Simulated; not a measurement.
# K6, r2SCAN: a self-consistent calculation at fixed positions

Program: an electronic-structure code (development build), plane waves with its own PAW datasets. The system is an isolated atom, molecule or cluster in a periodic box.

## Input

Lengths are in Å, energies in eV and positions fractional. Keys for the starting density, mixing and convergence are left out.

```yaml
crystal:
  lattice:
    - [16.646142, 0.0, 0.0]
    - [0.0, 16.646142, 0.0]
    - [0.0, 0.0, 16.646142]
  atoms:
    - { symbol: K, position: [0.5, 0.5, 0.5] }
    - { symbol: K, position: [0.5, 0.723441341, 0.5] }
    - { symbol: K, position: [0.276558659, 0.5, 0.5] }
    - { symbol: K, position: [0.723441341, 0.5, 0.5] }
    - { symbol: K, position: [0.5, 0.5, 0.723441341] }
    - { symbol: K, position: [0.5, 0.276558659, 0.5] }
kpoints:
  mp_grid: { grid: [1, 1, 1], shift: [0.0, 0.0, 0.0] }
magnetization:
  spin_polarized: false
scf:
  occupations: { method: fermi_dirac }
  lower_state_search: "off"
hamiltonian:
  pseudopotentials: { kind: paw }
  xc: r2scan
basis:
  ecutwfc: 500
```

## Result

- Free energy: -9251.3829 eV per cell, -1541.8971 eV per atom (its zero depends on the PAW datasets)
- Energy extrapolated to zero smearing: -9251.2391 eV per cell
- Valence electrons: 54
- k-points at the start of the run: 1
- Spin: not polarised

Electrons near each atom are the smooth valence density's integral over a sphere (radii in Å: K 1.40). The spheres may overlap, only waves up to 11 Å⁻¹ are summed, and the values aren't ionic charges.

| Atom | Electrons |
|---|---|
| K 1 | 7.82 |
| K 2 | 7.79 |
| K 3 | 7.79 |
| K 4 | 7.79 |
| K 5 | 7.79 |
| K 6 | 7.79 |

Long-wave Fourier components of the smooth valence density, as its integral over the cell times exp(-iG·r), in electrons:

| h k l | d, Å | Re | Im |
|---|---|---|---|
| 0 0 1 | 16.646 | -45.2 | 8.64 |
| 0 1 0 | 16.646 | -37.9 | 0.00 |
| 1 0 0 | 16.646 | -37.9 | 0.00 |
| 0 1 1 | 11.771 | 29.9 | -8.33 |
| 0 1 -1 | 11.771 | 29.9 | 8.33 |
| 1 0 1 | 11.771 | 29.9 | -8.33 |
| 1 0 -1 | 11.771 | 29.9 | 8.33 |
| 1 1 0 | 11.771 | 22.9 | 0.00 |
| 1 -1 0 | 11.771 | 22.9 | 0.00 |
| 1 1 1 | 9.611 | -15.6 | 8.06 |
| 1 1 -1 | 9.611 | -15.6 | -8.06 |
| 1 -1 1 | 9.611 | -15.6 | 8.06 |
| 1 -1 -1 | 9.611 | -15.6 | -8.06 |
| 0 0 2 | 8.323 | 32.5 | -3.04 |

This state isn't known to be the ground state.
